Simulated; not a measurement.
# Ba2YbReO6, PBE: a self-consistent calculation at fixed positions

Program: an electronic-structure code (development build), plane waves with its own PAW datasets. The cell is strained, with displaced atoms. It was generated, and needn't be a real material.

## Input

Lengths are in Å, energies in eV and positions fractional. Keys for the starting density, mixing and convergence are left out.

```yaml
crystal:
  lattice:
    - [-0.004162, 4.256777, 4.450914]
    - [4.156256, -0.112549, 4.559301]
    - [3.977733, 4.186642, 0.065973]
  atoms:
    - { symbol: Ba, position: [0.197259, 0.283539, 0.252534] }
    - { symbol: Ba, position: [0.715814, 0.820538, 0.751841] }
    - { symbol: Yb, position: [0.509235, 0.497403, 0.496092] }
    - { symbol: Re, position: [0.06217, 0.970797, 0.964634] }
    - { symbol: O, position: [0.714488, 0.236907, 0.282352] }
    - { symbol: O, position: [0.303972, 0.777917, 0.200306] }
    - { symbol: O, position: [0.233061, 0.796203, 0.730271] }
    - { symbol: O, position: [0.755989, 0.235, 0.795343] }
    - { symbol: O, position: [0.255118, 0.178606, 0.747332] }
    - { symbol: O, position: [0.745995, 0.74427, 0.213986] }
kpoints:
  mp_grid: { grid: [4, 4, 4], shift: [0.5, 0.0, 0.0] }
magnetization:
  spin_polarized: false
scf:
  occupations: { method: fermi_dirac }
  lower_state_search: "off"
hamiltonian:
  pseudopotentials: { kind: paw }
  xc: pbe
basis:
  ecutwfc: 420
```

## Result

- Free energy: -39973.3297 eV per cell, -3997.3330 eV per atom (its zero depends on the PAW datasets)
- Energy extrapolated to zero smearing: -39973.2083 eV per cell
- Valence electrons: 95
- k-points at the start of the run: 32
- Spin: not polarised

Electrons near each atom are the smooth valence density's integral over a sphere (radii in Å: Ba 1.40, Yb 1.40, Re 1.40, O 0.95). The spheres may overlap, only waves up to 11 Å⁻¹ are summed, and the values aren't ionic charges.

| Atom | Electrons |
|---|---|
| Ba 1 | 7.36 |
| Ba 2 | 7.45 |
| Yb 3 | 22.57 |
| Re 4 | 14.65 |
| O 5 | 5.67 |
| O 6 | 5.67 |
| O 7 | 5.93 |
| O 8 | 5.61 |
| O 9 | 5.79 |
| O 10 | 5.61 |

Long-wave Fourier components of the smooth valence density, as the integral over the cell of the density times exp(-iG·r), in electrons:

| h k l | d, Å | Re | Im |
|---|---|---|---|
| 0 1 0 | 5.080 | -1.83 | 1.54 |
| 1 0 0 | 4.913 | -11.6 | -2.34 |
| 1 1 1 | 4.898 | -9.22 | 0.89 |
| 0 0 1 | 4.795 | -6.53 | 2.01 |
| 1 1 0 | 4.469 | 28.9 | -6.62 |
| 1 0 1 | 4.275 | 29.5 | -0.93 |
| 0 1 1 | 4.064 | 28.3 | 13.4 |
| 0 1 -1 | 3.102 | 23.4 | -3.83 |
| 2 1 1 | 3.076 | 23.1 | -0.79 |
| 1 2 1 | 3.069 | 23.8 | -7.66 |
| 1 -1 0 | 3.011 | 19.8 | -4.95 |
| 1 0 -1 | 2.948 | 19.6 | -6.33 |
| 1 1 2 | 2.883 | 20.7 | 7.38 |
| 1 2 0 | 2.709 | -5.80 | -1.77 |

This state isn't known to be the ground state.
